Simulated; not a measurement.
# Ag2GaSnS4, a composed functional: a self-consistent calculation at fixed positions

Program: an electronic-structure code (development build), plane waves with its own PAW datasets. The cell is a crystal's, with a point defect. It was generated, and needn't be a real material.

## Input

Lengths are in Å, energies in eV and positions fractional. Keys for the starting density, mixing and convergence are left out.

```yaml
crystal:
  lattice:
    - [0.012504, 5.945933, -0.049181]
    - [5.405433, 0.012504, 0.162858]
    - [2.563277, 3.023216, -5.243495]
  atoms:
    - { symbol: Ag, position: [0.006987, 0.004154, 0.99525] }
    - { symbol: Ag, position: [0.750077, 0.250955, 0.495946] }
    - { symbol: Ga, position: [0.510594, 0.50042, 0.992963] }
    - { symbol: Sn, position: [0.262881, 0.74213, 0.49194] }
    - { symbol: S, position: [0.381786, 0.432365, 0.752109] }
    - { symbol: S, position: [0.568519, 0.123809, 0.251955] }
    - { symbol: S, position: [0.893803, 0.827983, 0.738366] }
    - { symbol: S, position: [0.180407, 0.612899, 0.249777] }
kpoints:
  mp_grid: { grid: [4, 4, 4], shift: [0.5, 0.5, 0.5] }
magnetization:
  spin_polarized: false
scf:
  occupations: { method: gaussian, width: 0.0582 }
  lower_state_search: "off"
hamiltonian:
  pseudopotentials: { kind: paw }
  xc: { exchange: { slater: 0.77, rpbe: 0.23 }, correlation: lyp }
total_charge: -1
basis:
  ecutwfc: 420
```

## Result

- Free energy: -27912.5358 eV per cell, -3489.0670 eV per atom (its zero depends on the PAW datasets)
- Energy extrapolated to zero smearing: -27912.5342 eV per cell
- Valence electrons: 90
- k-points at the start of the run: 32
- Spin: not polarised

Electrons near each atom are the smooth valence density's integral over a sphere (radii in Å: Ag 1.40, Ga 1.40, Sn 1.40, S 1.32). The spheres may overlap, only waves up to 11 Å⁻¹ are summed, and the values aren't ionic charges.

| Atom | Electrons |
|---|---|
| Ag 1 | 18.05 |
| Ag 2 | 18.07 |
| Ga 3 | 12.67 |
| Sn 4 | 13.06 |
| S 5 | 5.60 |
| S 6 | 5.58 |
| S 7 | 5.59 |
| S 8 | 5.66 |

Long-wave Fourier components of the smooth valence density, as its integral over the cell times exp(-iG·r), in electrons:

| h k l | d, Å | Re | Im |
|---|---|---|---|
| 0 0 1 | 5.293 | -0.40 | 0.00 |
| 1 0 1 | 5.221 | 3.72 | -2.92 |
| 1 0 0 | 5.147 | 2.25 | 2.70 |
| 0 1 0 | 4.926 | 2.26 | -3.66 |
| 0 1 1 | 4.701 | 3.28 | 2.75 |
| 1 1 1 | 4.007 | 0.46 | -0.41 |
| 1 -1 0 | 3.987 | 0.53 | 0.19 |
| 1 -1 1 | 3.270 | 45.2 | 10.9 |
| 1 1 0 | 3.244 | 45.0 | 9.39 |
| 1 1 2 | 3.147 | 43.7 | -9.50 |
| 1 -1 -1 | 3.105 | 42.6 | -13.7 |
| 1 0 2 | 3.057 | 4.65 | 5.65 |
| 0 1 -1 | 3.035 | 5.24 | 5.15 |
| 1 0 -1 | 3.012 | 5.39 | -6.12 |

This state isn't known to be the ground state.
